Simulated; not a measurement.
# SrPt3Al2, HSE06: a self-consistent calculation at fixed positions

Program: an electronic-structure code (development build), plane waves with its own PAW datasets. The cell is strained, with displaced atoms. It was generated, and needn't be a real material.

## Input

Lengths are in Å, energies in eV and positions fractional. Keys for the starting density, mixing and convergence are left out.

```yaml
crystal:
  lattice:
    - [5.541398, 0.000218, 0.00555]
    - [-2.77051, 4.783877, -0.006448]
    - [0.003816, -0.002917, 3.791786]
  atoms:
    - { symbol: Sr, position: [0.986696, 0.990917, 0.024864] }
    - { symbol: Pt, position: [0.505468, 0.008491, 0.50369] }
    - { symbol: Pt, position: [0.505517, 0.48803, 0.511769] }
    - { symbol: Pt, position: [0.001686, 0.504196, 0.495386] }
    - { symbol: Al, position: [0.669288, 0.322851, 0.997202] }
    - { symbol: Al, position: [0.325259, 0.657734, 0.003574] }
kpoints:
  mp_grid: { grid: [2, 2, 3], shift: [0, 0, 0] }
magnetization:
  spin_polarized: false
scf:
  occupations: { method: cold, width: 0.0925 }
hamiltonian:
  pseudopotentials: { kind: paw }
  xc: hse06
basis:
  ecutwfc: 420
```

## Result

The hybrid ran on the mesh above. Its free energy and density were then corrected to a 4×4×5 mesh, by adding the change that a PBE run showed between the two meshes.

- Free energy: -42204.2900 eV per cell, -7034.0483 eV per atom (its zero depends on the PAW datasets)
- Valence electrons: 70
- k-points at the start of the run: 8
- Spin: not polarised

Electrons near each atom are the smooth valence density's integral over a sphere (radii in Å: Sr 1.40, Pt 1.40, Al 1.40). The spheres may overlap, only waves up to 11 Å⁻¹ are summed, and the values aren't ionic charges.

| Atom | Electrons |
|---|---|
| Sr 1 | 8.12 |
| Pt 2 | 17.35 |
| Pt 3 | 17.32 |
| Pt 4 | 17.35 |
| Al 5 | 2.92 |
| Al 6 | 2.73 |

Long-wave Fourier components of the smooth valence density, as its integral over the cell times exp(-iG·r), in electrons:

| h k l | d, Å | Re | Im |
|---|---|---|---|
| 1 0 0 | 4.795 | -9.15 | 1.42 |
| 1 -1 0 | 4.795 | -9.43 | -1.86 |
| 0 1 0 | 4.784 | -9.19 | -1.19 |
| 0 0 1 | 3.792 | -31.0 | -0.04 |
| 1 -1 1 | 2.978 | 15.0 | 1.85 |
| 1 0 1 | 2.976 | 14.8 | -2.36 |
| 0 1 -1 | 2.974 | 14.6 | 2.27 |
| 1 0 -1 | 2.973 | 14.8 | 1.83 |
| 1 -1 -1 | 2.971 | 14.7 | 1.53 |
| 0 1 1 | 2.969 | 14.9 | 0.38 |
| 2 -1 0 | 2.771 | -5.29 | 1.70 |
| 1 1 0 | 2.764 | -5.32 | 2.32 |
| 1 -2 0 | 2.764 | -5.16 | 1.34 |
| 2 0 0 | 2.398 | 28.5 | -0.84 |

This state isn't known to be the ground state.
